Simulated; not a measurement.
# Sb2Ho6Fe, PBEsol: a self-consistent calculation at fixed positions

Program: an electronic-structure code (development build), plane waves with its own PAW datasets. The cell matches entry 1531860 of the Crystallography Open Database, at 1.025 times its volume per atom.

## Input

Lengths are in Å, energies in eV and positions fractional. Keys for the starting density, mixing and convergence are left out.

```yaml
crystal:
  lattice:
    - [8.15084998, 0.0, 0.0]
    - [-4.07542499, 7.0588478, 0.0]
    - [0.0, 0.0, 4.1737191]
  atoms:
    - { symbol: Sb, position: [0.3333, 0.6667, 0.0] }
    - { symbol: Sb, position: [0.6667, 0.3333, 0.0] }
    - { symbol: Ho, position: [0.599, 0.0, 0.5] }
    - { symbol: Ho, position: [0.401, 0.401, 0.5] }
    - { symbol: Ho, position: [0.0, 0.599, 0.5] }
    - { symbol: Fe, position: [0.0, 0.0, 0.5] }
    - { symbol: Ho, position: [0.235, 0.0, 0.0] }
    - { symbol: Ho, position: [0.765, 0.765, 0.0] }
    - { symbol: Ho, position: [0.0, 0.235, 0.0] }
kpoints:
  mp_grid: { grid: [3, 3, 4], shift: [0.0, 0.0, 0.5] }
magnetization:
  spin_polarized: false
scf:
  occupations: { method: fermi_dirac }
  lower_state_search: "off"
hamiltonian:
  pseudopotentials: { kind: paw }
  xc: pbesol
basis:
  ecutwfc: 420
```

## Result

- Free energy: -84505.0387 eV per cell, -9389.4487 eV per atom (its zero depends on the PAW datasets)
- Energy extrapolated to zero smearing: -84503.0326 eV per cell
- Valence electrons: 172
- k-points at the start of the run: 8
- Spin: not polarised

Electrons near each atom are the smooth valence density's integral over a sphere (radii in Å: Sb 1.40, Ho 1.40, Fe 1.40). The spheres may overlap, only waves up to 11 Å⁻¹ are summed, and the values aren't ionic charges.

| Atom | Electrons |
|---|---|
| Sb 1 | 13.28 |
| Sb 2 | 13.28 |
| Ho 3 | 18.94 |
| Ho 4 | 18.94 |
| Ho 5 | 18.94 |
| Fe 6 | 15.60 |
| Ho 7 | 19.04 |
| Ho 8 | 19.04 |
| Ho 9 | 19.04 |

Long-wave Fourier components of the smooth valence density, as its integral over the cell times exp(-iG·r), in electrons:

| h k l | d, Å | Re | Im |
|---|---|---|---|
| 1 0 0 | 7.059 | 12.4 | 0.00 |
| 0 1 0 | 7.059 | 12.4 | 0.00 |
| 1 -1 0 | 7.059 | 12.3 | 0.00 |
| 0 0 1 | 4.174 | 9.03 | 0.00 |
| 1 1 0 | 4.075 | 1.66 | 5.00 |
| 2 -1 0 | 4.075 | 1.66 | -5.00 |
| 1 -2 0 | 4.075 | 1.66 | 5.00 |
| 1 0 1 | 3.593 | 4.62 | 0.00 |
| 1 0 -1 | 3.593 | 4.62 | 0.00 |
| 0 1 1 | 3.593 | 4.62 | 0.00 |
| 0 1 -1 | 3.593 | 4.62 | 0.00 |
| 1 -1 1 | 3.593 | 4.62 | 0.00 |
| 1 -1 -1 | 3.593 | 4.62 | 0.00 |
| 2 0 0 | 3.529 | 12.5 | 0.00 |

This state isn't known to be the ground state.
